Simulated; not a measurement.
# CH4, r2SCAN: a self-consistent calculation at fixed positions

Program: an electronic-structure code (development build), plane waves with its own PAW datasets. The system is an isolated atom, molecule or cluster in a periodic box.

## Input

Lengths are in Å, energies in eV and positions fractional. Keys for the starting density, mixing and convergence are left out.

```yaml
crystal:
  lattice:
    - [12.580195, 0.0, 0.0]
    - [0.0, 12.501351, 0.0]
    - [0.0, 0.0, 12.501294]
  atoms:
    - { symbol: C, position: [0.507351718, 0.50850218, 0.518250376] }
    - { symbol: H, position: [0.430893109, 0.526547536, 0.566387335] }
    - { symbol: H, position: [0.540663965, 0.433610676, 0.548935073] }
    - { symbol: H, position: [0.569106891, 0.566389324, 0.545955781] }
    - { symbol: H, position: [0.494715567, 0.510588947, 0.433612665] }
kpoints:
  mp_grid: { grid: [1, 1, 1], shift: [0.0, 0.0, 0.0] }
magnetization:
  spin_polarized: false
scf:
  occupations: { method: fixed }
  lower_state_search: "off"
hamiltonian:
  pseudopotentials: { kind: paw }
  xc: r2scan
basis:
  ecutwfc: 500
```

## Result

- Free energy: -316.5381 eV per cell, -63.3076 eV per atom (its zero depends on the PAW datasets)
- Valence electrons: 8
- k-points at the start of the run: 1
- Spin: not polarised

Electrons near each atom are the smooth valence density's integral over a sphere (radii in Å: C 1.06, H 0.66). The spheres may overlap, only waves up to 11 Å⁻¹ are summed, and the values aren't ionic charges.

| Atom | Electrons |
|---|---|
| C 1 | 4.52 |
| H 2 | 0.80 |
| H 3 | 0.87 |
| H 4 | 0.85 |
| H 5 | 0.89 |

Long-wave Fourier components of the smooth valence density, as its integral over the cell times exp(-iG·r), in electrons:

| h k l | d, Å | Re | Im |
|---|---|---|---|
| 1 0 0 | 12.580 | -7.57 | 0.39 |
| 0 1 0 | 12.501 | -7.59 | 0.43 |
| 0 0 1 | 12.501 | -7.51 | 1.01 |
| 1 1 0 | 8.867 | 7.18 | -0.72 |
| 1 -1 0 | 8.867 | 7.20 | 0.05 |
| 1 0 1 | 8.867 | 7.07 | -1.30 |
| 1 0 -1 | 8.867 | 7.17 | 0.54 |
| 0 1 1 | 8.840 | 7.08 | -1.34 |
| 0 1 -1 | 8.840 | 7.19 | 0.53 |
| 1 1 1 | 7.233 | -6.66 | 1.55 |
| 1 1 -1 | 7.233 | -6.83 | -0.17 |
| 1 -1 1 | 7.233 | -6.77 | 0.81 |
| 1 -1 -1 | 7.233 | -6.76 | -0.88 |
| 2 0 0 | 6.290 | 6.42 | -0.70 |

This state isn't known to be the ground state.
